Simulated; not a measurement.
# Eu2Ge2Se8Cd2, LDA +U: a self-consistent calculation at fixed positions

Program: an electronic-structure code (development build), plane waves with its own PAW datasets. The cell matches entry 7701945 of the Crystallography Open Database, at 0.979 times its volume per atom.

## Input

Lengths are in Å, energies in eV and positions fractional. Keys for the starting density, mixing and convergence are left out.

```yaml
crystal:
  lattice:
    - [-10.67492423, 0.0, 0.0]
    - [0.0, -5.27541303, 3.31292464]
    - [0.0, 5.27541303, 3.31292464]
  symmetry: { detect: false, time_reversal: true }
  atoms:
    - { symbol: Eu, position: [0.5, 0.64195, 0.64195], spin: 7.0 }
    - { symbol: Eu, position: [0.0, 0.64195, 0.64195], spin: 7.0 }
    - { symbol: Ge, position: [0.25, 0.93498, 0.37542] }
    - { symbol: Ge, position: [0.75, 0.37542, 0.93498] }
    - { symbol: Se, position: [0.25, 0.33542, 0.46238] }
    - { symbol: Se, position: [0.75, 0.46238, 0.33542] }
    - { symbol: Se, position: [0.42509, 0.71081, 0.17155] }
    - { symbol: Se, position: [0.57491, 0.17155, 0.71081] }
    - { symbol: Se, position: [0.07491, 0.71081, 0.17155] }
    - { symbol: Se, position: [0.92509, 0.17155, 0.71081] }
    - { symbol: Se, position: [0.75, 0.75185, 0.92877] }
    - { symbol: Se, position: [0.25, 0.92877, 0.75185] }
    - { symbol: Cd, position: [0.25, 0.3709, 0.03446] }
    - { symbol: Cd, position: [0.75, 0.03446, 0.3709] }
kpoints:
  mp_grid: { grid: [2, 3, 3], shift: [0.5, 0.0, 0.0] }
magnetization:
  spin_polarized: true
scf:
  occupations: { method: fermi_dirac }
  lower_state_search: standard
hamiltonian:
  pseudopotentials: { kind: paw }
  xc: lda
  hubbard:
    projectors: all-electron-ortho-atomic
    sites: [{ species: Eu, l: f, u_eff: 7.14 }]
basis:
  ecutwfc: 420
```

## Result

- Free energy: -84875.8536 eV per cell, -6062.5610 eV per atom (its zero depends on the PAW datasets)
- Energy extrapolated to zero smearing: -84875.8535 eV per cell
- Valence electrons: 230
- k-points at the start of the run: 9
- Spin: collinear

Electrons near each atom are the smooth valence density's integral over a sphere (radii in Å: Eu 1.40, Ge 1.40, Se 1.40, Cd 1.40). The spheres may overlap, only waves up to 11 Å⁻¹ are summed, and the values aren't ionic charges. The spin moments are the program's own, from other spheres that don't overlap.

| Atom | Electrons | Spin moment, μB |
|---|---|---|
| Eu 1 | 14.83 | 6.92 |
| Eu 2 | 14.83 | -6.92 |
| Ge 3 | 13.22 | 0.00 |
| Ge 4 | 13.22 | 0.00 |
| Se 5 | 15.06 | 0.00 |
| Se 6 | 15.06 | 0.00 |
| Se 7 | 15.05 | -0.01 |
| Se 8 | 15.05 | -0.01 |
| Se 9 | 15.05 | 0.01 |
| Se 10 | 15.05 | 0.01 |
| Se 11 | 15.11 | 0.00 |
| Se 12 | 15.11 | 0.00 |
| Cd 13 | 18.77 | 0.00 |
| Cd 14 | 18.77 | 0.00 |

Long-wave Fourier components of the smooth valence density, as its integral over the cell times exp(-iG·r), in electrons:

| h k l | d, Å | Re | Im |
|---|---|---|---|
| 0 0 1 | 5.611 | -11.5 | 8.85 |
| 0 1 0 | 5.611 | -11.5 | 8.85 |
| 2 0 0 | 5.338 | -54.3 | 0.00 |
| 0 1 -1 | 5.275 | -35.2 | 0.00 |
| 1 0 1 | 4.967 | -11.0 | 0.56 |
| 1 0 -1 | 4.967 | 11.0 | 0.56 |
| 1 1 0 | 4.967 | 11.0 | -0.56 |
| 1 -1 0 | 4.967 | -11.0 | -0.56 |
| 1 1 -1 | 4.729 | -18.9 | 0.00 |
| 1 -1 1 | 4.729 | 18.9 | 0.00 |
| 2 0 1 | 3.867 | -10.9 | 33.2 |
| 2 0 -1 | 3.867 | -10.9 | -33.2 |
| 2 1 0 | 3.867 | -10.9 | 33.2 |
| 2 -1 0 | 3.867 | -10.9 | -33.2 |

This state isn't known to be the ground state.
